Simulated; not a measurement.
# Nb2Cu4S8K2, PBE: a self-consistent calculation at fixed positions

Program: an electronic-structure code (development build), plane waves with its own PAW datasets. The cell is a known structure type with other elements put in, then strained and with its atoms displaced. It was generated, and needn't be a real material.

## Input

Lengths are in Å, energies in eV and positions fractional. Keys for the starting density, mixing and convergence are left out.

```yaml
crystal:
  lattice:
    - [-7.345049, 0.072896, 0.049397]
    - [-0.036591, -0.015815, 5.298037]
    - [-0.107882, 8.96603, 2.62278]
  atoms:
    - { symbol: Nb, position: [0.753925, 0.401651, 0.21612] }
    - { symbol: Nb, position: [0.237216, 0.587241, 0.782661] }
    - { symbol: Cu, position: [0.996338, 0.466714, 0.004852] }
    - { symbol: Cu, position: [0.499561, 0.470985, 0.978582] }
    - { symbol: S, position: [0.712037, 0.70152, 0.000641] }
    - { symbol: S, position: [0.2505, 0.746442, 0.976118] }
    - { symbol: K, position: [0.740052, 0.93158, 0.65479] }
    - { symbol: K, position: [0.25977, 0.528557, 0.36662] }
    - { symbol: S, position: [0.772884, 0.471142, 0.445799] }
    - { symbol: S, position: [0.222377, 0.96461, 0.559889] }
    - { symbol: Cu, position: [0.736219, 0.923813, 0.169015] }
    - { symbol: Cu, position: [0.219239, 0.139191, 0.803683] }
    - { symbol: S, position: [0.021636, 0.135526, 0.214648] }
    - { symbol: S, position: [0.973388, 0.360102, 0.785519] }
    - { symbol: S, position: [0.478018, 0.119924, 0.240701] }
    - { symbol: S, position: [0.527819, 0.294865, 0.8102] }
kpoints:
  mp_grid: { grid: [3, 4, 2], shift: [0.0, 0.0, 0.0] }
magnetization:
  spin_polarized: false
scf:
  occupations: { method: fermi_dirac }
  lower_state_search: "off"
hamiltonian:
  pseudopotentials: { kind: paw }
  xc: pbe
basis:
  ecutwfc: 420
```

## Result

- Free energy: -45907.1645 eV per cell, -2869.1978 eV per atom (its zero depends on the PAW datasets)
- Energy extrapolated to zero smearing: -45907.1639 eV per cell
- Valence electrons: 168
- k-points at the start of the run: 14
- Spin: not polarised

Electrons near each atom are the smooth valence density's integral over a sphere (radii in Å: Nb 1.40, Cu 1.40, S 1.32, K 1.40). The spheres may overlap, only waves up to 11 Å⁻¹ are summed, and the values aren't ionic charges.

| Atom | Electrons |
|---|---|
| Nb 1 | 11.70 |
| Nb 2 | 11.76 |
| Cu 3 | 18.96 |
| Cu 4 | 19.31 |
| S 5 | 5.83 |
| S 6 | 5.63 |
| K 7 | 7.84 |
| K 8 | 7.83 |
| S 9 | 5.33 |
| S 10 | 5.23 |
| Cu 11 | 18.66 |
| Cu 12 | 19.02 |
| S 13 | 5.36 |
| S 14 | 5.57 |
| S 15 | 5.29 |
| S 16 | 5.48 |

Long-wave Fourier components of the smooth valence density, as its integral over the cell times exp(-iG·r), in electrons:

| h k l | d, Å | Re | Im |
|---|---|---|---|
| 0 0 1 | 8.973 | 51.6 | 4.45 |
| 1 0 0 | 7.343 | 2.53 | 0.91 |
| 1 0 1 | 5.739 | 40.6 | 6.67 |
| 1 0 -1 | 5.628 | -42.8 | 1.58 |
| 0 1 0 | 5.089 | -23.9 | -13.8 |
| 0 1 1 | 5.072 | -19.4 | -6.31 |
| 0 0 2 | 4.486 | -9.45 | 3.33 |
| 1 1 1 | 4.211 | 1.68 | -2.32 |
| 1 1 0 | 4.198 | -10.4 | 2.22 |
| 1 -1 0 | 4.168 | 7.92 | 9.83 |
| 1 -1 -1 | 4.137 | -1.50 | -6.14 |
| 0 1 -1 | 3.978 | -32.1 | -3.20 |
| 0 1 2 | 3.954 | -24.0 | -11.8 |
| 1 0 2 | 3.863 | 35.2 | -1.28 |

This state isn't known to be the ground state.
